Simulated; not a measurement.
# As2I6, RPBE: a self-consistent calculation at fixed positions

Program: an electronic-structure code (development build), plane waves with its own PAW datasets. The cell is a crystal's, with a point defect. It was generated, and needn't be a real material.

## Input

Lengths are in Å, energies in eV and positions fractional. Keys for the starting density, mixing and convergence are left out.

```yaml
crystal:
  lattice:
    - [3.579287, 6.217257, -0.124936]
    - [-3.735754, 6.307594, -0.009641]
    - [-0.062137, -4.251973, 7.323401]
  atoms:
    - { symbol: As, position: [0.203184, 0.193739, 0.602206] }
    - { symbol: I, position: [0.807416, 0.802975, 0.404815] }
    - { symbol: I, position: [0.436208, 0.060948, 0.240763] }
    - { symbol: I, position: [0.754308, 0.429818, 0.240912] }
    - { symbol: As, position: [0.081935, 0.743116, 0.252811] }
    - { symbol: I, position: [0.575151, 0.9335, 0.757866] }
    - { symbol: I, position: [0.261353, 0.561221, 0.749017] }
    - { symbol: I, position: [0.930741, 0.246515, 0.762851] }
kpoints:
  mp_grid: { grid: [3, 3, 3], shift: [0.5, 0.5, 0.5] }
magnetization:
  spin_polarized: false
scf:
  occupations: { method: fermi_dirac }
  lower_state_search: "off"
hamiltonian:
  pseudopotentials: { kind: paw }
  xc: rpbe
basis:
  ecutwfc: 420
```

## Result

- Free energy: -54852.6141 eV per cell, -6856.5768 eV per atom (its zero depends on the PAW datasets)
- Energy extrapolated to zero smearing: -54852.5800 eV per cell
- Valence electrons: 132
- k-points at the start of the run: 14
- Spin: not polarised

Electrons near each atom are the smooth valence density's integral over a sphere (radii in Å: As 1.40, I 1.40). The spheres may overlap, only waves up to 11 Å⁻¹ are summed, and the values aren't ionic charges.

| Atom | Electrons |
|---|---|
| As 1 | 13.81 |
| I 2 | 15.11 |
| I 3 | 15.13 |
| I 4 | 15.11 |
| As 5 | 13.69 |
| I 6 | 15.10 |
| I 7 | 15.09 |
| I 8 | 15.07 |

Long-wave Fourier components of the smooth valence density, as its integral over the cell times exp(-iG·r), in electrons:

| h k l | d, Å | Re | Im |
|---|---|---|---|
| 0 0 1 | 7.274 | -20.1 | 1.16 |
| 0 1 0 | 6.155 | 9.19 | -0.34 |
| 1 1 -1 | 6.053 | 9.27 | -4.27 |
| 1 0 0 | 5.944 | 6.68 | 1.42 |
| 1 0 -1 | 5.511 | -26.4 | 0.65 |
| 0 1 -1 | 5.471 | -26.0 | -3.46 |
| 1 1 0 | 5.379 | -25.0 | 0.33 |
| 0 1 1 | 4.182 | 11.8 | -2.03 |
| 1 1 -2 | 4.158 | 11.5 | 0.41 |
| 1 0 1 | 4.033 | 9.72 | 0.50 |
| 1 2 -1 | 3.664 | -13.6 | 0.34 |
| 1 -1 0 | 3.655 | -12.6 | 1.79 |
| 1 0 -2 | 3.643 | 24.2 | -2.22 |
| 0 0 2 | 3.637 | -61.8 | 0.79 |

This state isn't known to be the ground state.
